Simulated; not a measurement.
# Sb4In8, r2SCAN: a self-consistent calculation at fixed positions

Program: an electronic-structure code (development build), plane waves with its own PAW datasets. The cell is a known structure type with other elements put in, at an estimated volume. It was generated, and needn't be a real material.

## Input

Lengths are in Å, energies in eV and positions fractional. Keys for the starting density, mixing and convergence are left out.

```yaml
crystal:
  lattice:
    - [5.672681, 0.0, 0.0]
    - [0.0, 9.95651, 0.0]
    - [0.0, 0.0, 5.047872]
  atoms:
    - { symbol: Sb, position: [0.96976, 0.10122, 0.13698] }
    - { symbol: Sb, position: [0.53024, 0.89878, 0.63698] }
    - { symbol: Sb, position: [0.46976, 0.39878, 0.86302] }
    - { symbol: Sb, position: [0.03024, 0.60122, 0.36302] }
    - { symbol: In, position: [0.7704, 0.2822, 0.1778] }
    - { symbol: In, position: [0.7296, 0.7178, 0.6778] }
    - { symbol: In, position: [0.2704, 0.2178, 0.8222] }
    - { symbol: In, position: [0.2296, 0.7822, 0.3222] }
    - { symbol: In, position: [0.8602, 0.0379, 0.7347] }
    - { symbol: In, position: [0.6398, 0.9621, 0.2347] }
    - { symbol: In, position: [0.3602, 0.4621, 0.2653] }
    - { symbol: In, position: [0.1398, 0.5379, 0.7653] }
kpoints:
  mp_grid: { grid: [3, 2, 4], shift: [0.5, 0.0, 0.0] }
magnetization:
  spin_polarized: false
scf:
  occupations: { method: fermi_dirac }
  lower_state_search: "off"
hamiltonian:
  pseudopotentials: { kind: paw }
  xc: r2scan
basis:
  ecutwfc: 500
```

## Result

- Free energy: -70855.4856 eV per cell, -5904.6238 eV per atom (its zero depends on the PAW datasets)
- Energy extrapolated to zero smearing: -70855.3957 eV per cell
- Valence electrons: 164
- k-points at the start of the run: 12
- Spin: not polarised

Electrons near each atom are the smooth valence density's integral over a sphere (radii in Å: Sb 1.40, In 1.40). The spheres may overlap, only waves up to 11 Å⁻¹ are summed, and the values aren't ionic charges.

| Atom | Electrons |
|---|---|
| Sb 1 | 14.17 |
| Sb 2 | 14.17 |
| Sb 3 | 14.17 |
| Sb 4 | 14.17 |
| In 5 | 12.04 |
| In 6 | 12.04 |
| In 7 | 12.04 |
| In 8 | 12.04 |
| In 9 | 12.15 |
| In 10 | 12.15 |
| In 11 | 12.15 |
| In 12 | 12.15 |

Long-wave Fourier components of the smooth valence density, as its integral over the cell times exp(-iG·r), in electrons:

| h k l | d, Å | Re | Im |
|---|---|---|---|
| 0 2 0 | 4.978 | 13.0 | 0.00 |
| 1 1 0 | 4.929 | 0.00 | 29.8 |
| 1 -1 0 | 4.929 | 0.00 | 29.8 |
| 0 1 1 | 4.502 | 0.00 | -33.8 |
| 0 1 -1 | 4.502 | 0.00 | -33.8 |
| 1 0 1 | 3.771 | 0.00 | -12.6 |
| 1 0 -1 | 3.771 | 0.00 | 12.6 |
| 1 2 0 | 3.742 | 0.00 | -47.9 |
| 1 -2 0 | 3.742 | 0.00 | 47.9 |
| 0 2 1 | 3.545 | -1.37 | 0.00 |
| 0 2 -1 | 3.545 | 1.37 | 0.00 |
| 1 1 1 | 3.526 | 18.3 | -27.2 |
| 1 1 -1 | 3.526 | 18.3 | 27.2 |
| 1 -1 1 | 3.526 | 18.3 | 27.2 |

This state isn't known to be the ground state.
